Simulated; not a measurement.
# SnCu2Cl6, PBE: a self-consistent calculation at fixed positions

Program: an electronic-structure code (development build), plane waves with its own PAW datasets. The cell is a known structure type with other elements put in, then strained and with its atoms displaced. It was generated, and needn't be a real material.

## Input

Lengths are in Å, energies in eV and positions fractional. Keys for the starting density, mixing and convergence are left out.

```yaml
crystal:
  lattice:
    - [0.145134, 4.725396, 4.627345]
    - [4.891167, 0.024437, 4.748041]
    - [4.897045, 4.851971, 0.018559]
  atoms:
    - { symbol: Sn, position: [0.040288, 0.952417, 0.987612] }
    - { symbol: Cu, position: [0.281255, 0.207342, 0.260076] }
    - { symbol: Cu, position: [0.755648, 0.729096, 0.739983] }
    - { symbol: Cl, position: [0.766364, 0.219069, 0.238697] }
    - { symbol: Cl, position: [0.226447, 0.795461, 0.258589] }
    - { symbol: Cl, position: [0.23841, 0.742078, 0.755219] }
    - { symbol: Cl, position: [0.752198, 0.233906, 0.723876] }
    - { symbol: Cl, position: [0.218673, 0.254305, 0.759197] }
    - { symbol: Cl, position: [0.754815, 0.761014, 0.248782] }
kpoints:
  mp_grid: { grid: [4, 3, 3], shift: [0.0, 0.0, 0.5] }
magnetization:
  spin_polarized: false
scf:
  occupations: { method: fermi_dirac }
  lower_state_search: "off"
hamiltonian:
  pseudopotentials: { kind: paw }
  xc: pbe
basis:
  ecutwfc: 420
```

## Result

- Free energy: -25752.0593 eV per cell, -2861.3399 eV per atom (its zero depends on the PAW datasets)
- Energy extrapolated to zero smearing: -25752.0537 eV per cell
- Valence electrons: 94
- k-points at the start of the run: 19
- Spin: not polarised

Electrons near each atom are the smooth valence density's integral over a sphere (radii in Å: Sn 1.40, Cu 1.40, Cl 1.28). The spheres may overlap, only waves up to 11 Å⁻¹ are summed, and the values aren't ionic charges.

| Atom | Electrons |
|---|---|
| Sn 1 | 12.80 |
| Cu 2 | 17.71 |
| Cu 3 | 17.70 |
| Cl 4 | 6.21 |
| Cl 5 | 6.29 |
| Cl 6 | 6.35 |
| Cl 7 | 6.16 |
| Cl 8 | 6.27 |
| Cl 9 | 6.30 |

Long-wave Fourier components of the smooth valence density, as its integral over the cell times exp(-iG·r), in electrons:

| h k l | d, Å | Re | Im |
|---|---|---|---|
| 1 1 1 | 5.563 | 13.0 | 1.57 |
| 0 0 1 | 5.535 | 8.91 | 0.78 |
| 0 1 0 | 5.529 | 16.5 | 3.47 |
| 1 0 0 | 5.343 | 11.3 | -2.13 |
| 0 1 1 | 4.818 | -12.4 | -5.33 |
| 1 0 1 | 4.774 | -11.7 | 1.35 |
| 1 1 0 | 4.676 | -12.0 | -1.80 |
| 1 1 2 | 3.447 | 31.1 | 2.35 |
| 1 2 1 | 3.407 | 28.8 | 10.1 |
| 0 1 -1 | 3.378 | 30.0 | 10.2 |
| 1 -1 0 | 3.338 | 28.4 | -13.1 |
| 1 0 -1 | 3.307 | 30.3 | -6.86 |
| 2 1 1 | 3.304 | 30.7 | -2.71 |
| 1 2 2 | 2.939 | 1.16 | 2.81 |

This state isn't known to be the ground state.
